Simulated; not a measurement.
# Y2Mn2O6, r2SCAN: a self-consistent calculation at fixed positions

Program: an electronic-structure code (development build), plane waves with its own PAW datasets. The cell is disordered. It was generated, and needn't be a real material.

## Input

Lengths are in Å, energies in eV and positions fractional. Keys for the starting density, mixing and convergence are left out.

```yaml
crystal:
  lattice:
    - [4.604331, -1.024084, -0.882117]
    - [-0.12714, 4.854689, -0.687735]
    - [-0.040827, -0.601142, 6.067129]
  atoms:
    - { symbol: "Y", position: [0.867794, 0.004822, 0.05844] }
    - { symbol: "Y", position: [0.967032, 0.705794, 0.53548] }
    - { symbol: Mn, position: [0.389217, 0.639018, 0.245776] }
    - { symbol: Mn, position: [0.459059, 0.200204, 0.411047] }
    - { symbol: O, position: [0.394433, 0.146834, 0.022333] }
    - { symbol: O, position: [0.230004, 0.220153, 0.689458] }
    - { symbol: O, position: [0.919748, 0.1827, 0.486362] }
    - { symbol: O, position: [0.962029, 0.38619, 0.797985] }
    - { symbol: O, position: [0.442266, 0.509213, 0.898846] }
    - { symbol: O, position: [0.250855, 0.769144, 0.933991] }
kpoints:
  mp_grid: { grid: [4, 4, 3], shift: [0.0, 0.5, 0.0] }
magnetization:
  spin_polarized: false
scf:
  occupations: { method: fermi_dirac, width: 0.1489 }
  lower_state_search: "off"
hamiltonian:
  pseudopotentials: { kind: paw }
  xc: r2scan
basis:
  ecutwfc: 500
```

## Result

- Free energy: -18921.0275 eV per cell, -1892.1027 eV per atom (its zero depends on the PAW datasets)
- Energy extrapolated to zero smearing: -18920.6545 eV per cell
- Valence electrons: 88
- k-points at the start of the run: 24
- Spin: not polarised

Electrons near each atom are the smooth valence density's integral over a sphere (radii in Å: Y 1.40, Mn 1.40, O 0.95). The spheres may overlap, only waves up to 11 Å⁻¹ are summed, and the values aren't ionic charges.

| Atom | Electrons |
|---|---|
| Y 1 | 8.70 |
| Y 2 | 8.85 |
| Mn 3 | 14.38 |
| Mn 4 | 14.29 |
| O 5 | 5.52 |
| O 6 | 5.53 |
| O 7 | 5.60 |
| O 8 | 5.48 |
| O 9 | 5.49 |
| O 10 | 5.54 |

Long-wave Fourier components of the smooth valence density, as its integral over the cell times exp(-iG·r), in electrons:

| h k l | d, Å | Re | Im |
|---|---|---|---|
| 0 0 1 | 5.765 | -2.44 | -7.11 |
| 0 1 0 | 4.600 | -1.11 | -7.35 |
| 1 0 0 | 4.566 | -8.15 | -15.9 |
| 0 1 -1 | 4.224 | -5.27 | 12.8 |
| 1 0 -1 | 4.062 | -1.97 | -21.5 |
| 1 -1 0 | 3.770 | 2.75 | 1.69 |
| 1 0 1 | 3.236 | -4.54 | 12.7 |
| 1 -1 1 | 3.218 | 6.14 | 11.1 |
| 0 1 1 | 3.183 | 5.83 | 6.11 |
| 1 -1 -1 | 3.096 | -4.01 | 11.2 |
| 1 1 -1 | 2.996 | 3.72 | 6.04 |
| 1 1 0 | 2.885 | 6.82 | 8.88 |
| 0 0 2 | 2.882 | 8.37 | 9.68 |
| 0 1 -2 | 2.829 | 9.35 | -0.64 |

This state isn't known to be the ground state.
